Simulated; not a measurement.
# Sn3Er4Au4, r2SCAN: a self-consistent calculation at fixed positions

Program: an electronic-structure code (development build), plane waves with its own PAW datasets. The cell is a crystal's, with a point defect. It was generated, and needn't be a real material.

## Input

Lengths are in Å, energies in eV and positions fractional. Keys for the starting density, mixing and convergence are left out.

```yaml
crystal:
  lattice:
    - [-6.742286, 0.035092, -0.329437]
    - [0.329437, -0.139643, 6.437984]
    - [-3.241517, 6.48409, 2.914631]
  atoms:
    - { symbol: Sn, position: [0.98123, 0.013195, 0.979203] }
    - { symbol: Sn, position: [0.50095, 0.50936, 0.966706] }
    - { symbol: Sn, position: [0.228722, 0.806652, 0.470937] }
    - { symbol: Er, position: [0.266636, 0.286082, 0.471617] }
    - { symbol: Er, position: [0.75957, 0.747842, 0.479555] }
    - { symbol: Er, position: [0.967852, 0.449782, 0.994507] }
    - { symbol: Er, position: [0.555508, 0.055937, 0.964761] }
    - { symbol: Au, position: [0.55174, 0.112156, 0.282284] }
    - { symbol: Au, position: [0.131748, 0.651186, 0.245549] }
    - { symbol: Au, position: [0.825649, 0.876376, 0.74807] }
    - { symbol: Au, position: [0.387648, 0.33753, 0.768496] }
kpoints:
  mp_grid: { grid: [3, 3, 3], shift: [0.0, 0.0, 0.5] }
magnetization:
  spin_polarized: false
scf:
  occupations: { method: fermi_dirac, width: 0.018 }
  lower_state_search: standard
hamiltonian:
  pseudopotentials: { kind: paw }
  xc: r2scan
basis:
  ecutwfc: 500
```

## Result

- Free energy: -119158.8883 eV per cell, -10832.6262 eV per atom (its zero depends on the PAW datasets)
- Energy extrapolated to zero smearing: -119158.8116 eV per cell
- Valence electrons: 206
- k-points at the start of the run: 14
- Spin: not polarised

Electrons near each atom are the smooth valence density's integral over a sphere (radii in Å: Sn 1.40, Er 1.40, Au 1.40). The spheres may overlap, only waves up to 11 Å⁻¹ are summed, and the values aren't ionic charges.

| Atom | Electrons |
|---|---|
| Sn 1 | 12.42 |
| Sn 2 | 12.53 |
| Sn 3 | 12.62 |
| Er 4 | 20.10 |
| Er 5 | 20.06 |
| Er 6 | 19.98 |
| Er 7 | 20.27 |
| Au 8 | 18.31 |
| Au 9 | 18.03 |
| Au 10 | 18.17 |
| Au 11 | 18.17 |

Long-wave Fourier components of the smooth valence density, as its integral over the cell times exp(-iG·r), in electrons:

| h k l | d, Å | Re | Im |
|---|---|---|---|
| 0 0 1 | 6.532 | 10.9 | 1.18 |
| 1 0 1 | 5.991 | -13.6 | 15.2 |
| 1 0 0 | 5.955 | -8.15 | -2.71 |
| 0 1 0 | 5.853 | 5.53 | -1.09 |
| 0 1 1 | 5.661 | 4.15 | -20.3 |
| 1 -1 0 | 4.886 | 11.7 | -7.19 |
| 1 1 1 | 4.423 | 14.4 | -1.62 |
| 1 -1 1 | 3.985 | -42.7 | 58.6 |
| 1 -1 -1 | 3.844 | -26.1 | -40.3 |
| 1 1 0 | 3.704 | -40.4 | 58.1 |
| 0 1 -1 | 3.675 | -9.78 | -22.1 |
| 1 0 2 | 3.666 | 11.7 | -11.1 |
| 1 0 -1 | 3.642 | 15.2 | 20.9 |
| 1 1 2 | 3.621 | -30.6 | -54.4 |

This state isn't known to be the ground state.
